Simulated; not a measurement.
# F6KVCs2, PBE: a self-consistent calculation at fixed positions

Program: an electronic-structure code (development build), plane waves with its own PAW datasets. The cell is strained, with displaced atoms. It was generated, and needn't be a real material.

## Input

Lengths are in Å, energies in eV and positions fractional. Keys for the starting density, mixing and convergence are left out.

```yaml
crystal:
  lattice:
    - [0.087641, 4.448616, 4.335759]
    - [4.227574, 0.047456, 4.375944]
    - [4.349558, 4.610786, -0.074529]
  atoms:
    - { symbol: F, position: [0.76887, 0.227936, 0.216237] }
    - { symbol: F, position: [0.216512, 0.777843, 0.228361] }
    - { symbol: F, position: [0.216283, 0.793758, 0.785487] }
    - { symbol: F, position: [0.791641, 0.196382, 0.787222] }
    - { symbol: F, position: [0.21002, 0.213626, 0.790254] }
    - { symbol: F, position: [0.784148, 0.798005, 0.206462] }
    - { symbol: K, position: [0.48936, 0.512, 0.492648] }
    - { symbol: V, position: [0.004489, 0.014757, 0.988853] }
    - { symbol: Cs, position: [0.23287, 0.250547, 0.255617] }
    - { symbol: Cs, position: [0.750233, 0.740316, 0.745215] }
kpoints:
  mp_grid: { grid: [4, 4, 4], shift: [0.0, 0.0, 0.0] }
magnetization:
  spin_polarized: false
scf:
  occupations: { method: fermi_dirac }
  lower_state_search: "off"
hamiltonian:
  pseudopotentials: { kind: paw }
  xc: pbe
basis:
  ecutwfc: 420
```

## Result

- Free energy: -20652.3751 eV per cell, -2065.2375 eV per atom (its zero depends on the PAW datasets)
- Energy extrapolated to zero smearing: -20652.1911 eV per cell
- Valence electrons: 82
- k-points at the start of the run: 36
- Spin: not polarised

Electrons near each atom are the smooth valence density's integral over a sphere (radii in Å: F 0.96, K 1.40, V 1.40, Cs 1.40). The spheres may overlap, only waves up to 11 Å⁻¹ are summed, and the values aren't ionic charges.

| Atom | Electrons |
|---|---|
| F 1 | 6.76 |
| F 2 | 6.72 |
| F 3 | 6.78 |
| F 4 | 6.74 |
| F 5 | 6.78 |
| F 6 | 6.74 |
| K 7 | 7.96 |
| V 8 | 13.87 |
| Cs 9 | 6.72 |
| Cs 10 | 6.72 |

Long-wave Fourier components of the smooth valence density, as its integral over the cell times exp(-iG·r), in electrons:

| h k l | d, Å | Re | Im |
|---|---|---|---|
| 0 0 1 | 5.191 | 11.9 | 0.24 |
| 1 1 1 | 5.078 | 12.3 | -0.89 |
| 0 1 0 | 5.000 | 12.6 | -0.45 |
| 1 0 0 | 4.944 | 12.4 | -0.62 |
| 1 0 1 | 4.501 | 20.0 | 2.41 |
| 1 1 0 | 4.392 | 20.5 | -1.48 |
| 0 1 1 | 4.241 | 20.2 | 0.23 |
| 0 1 -1 | 3.184 | 11.8 | -3.41 |
| 1 1 2 | 3.163 | 11.1 | 1.92 |
| 2 1 1 | 3.104 | 10.8 | 1.04 |
| 1 0 -1 | 3.062 | 10.7 | -0.71 |
| 1 2 1 | 3.040 | 10.9 | 1.63 |
| 1 -1 0 | 3.016 | 10.4 | 1.87 |
| 1 0 2 | 2.752 | 3.05 | 1.10 |

This state isn't known to be the ground state.
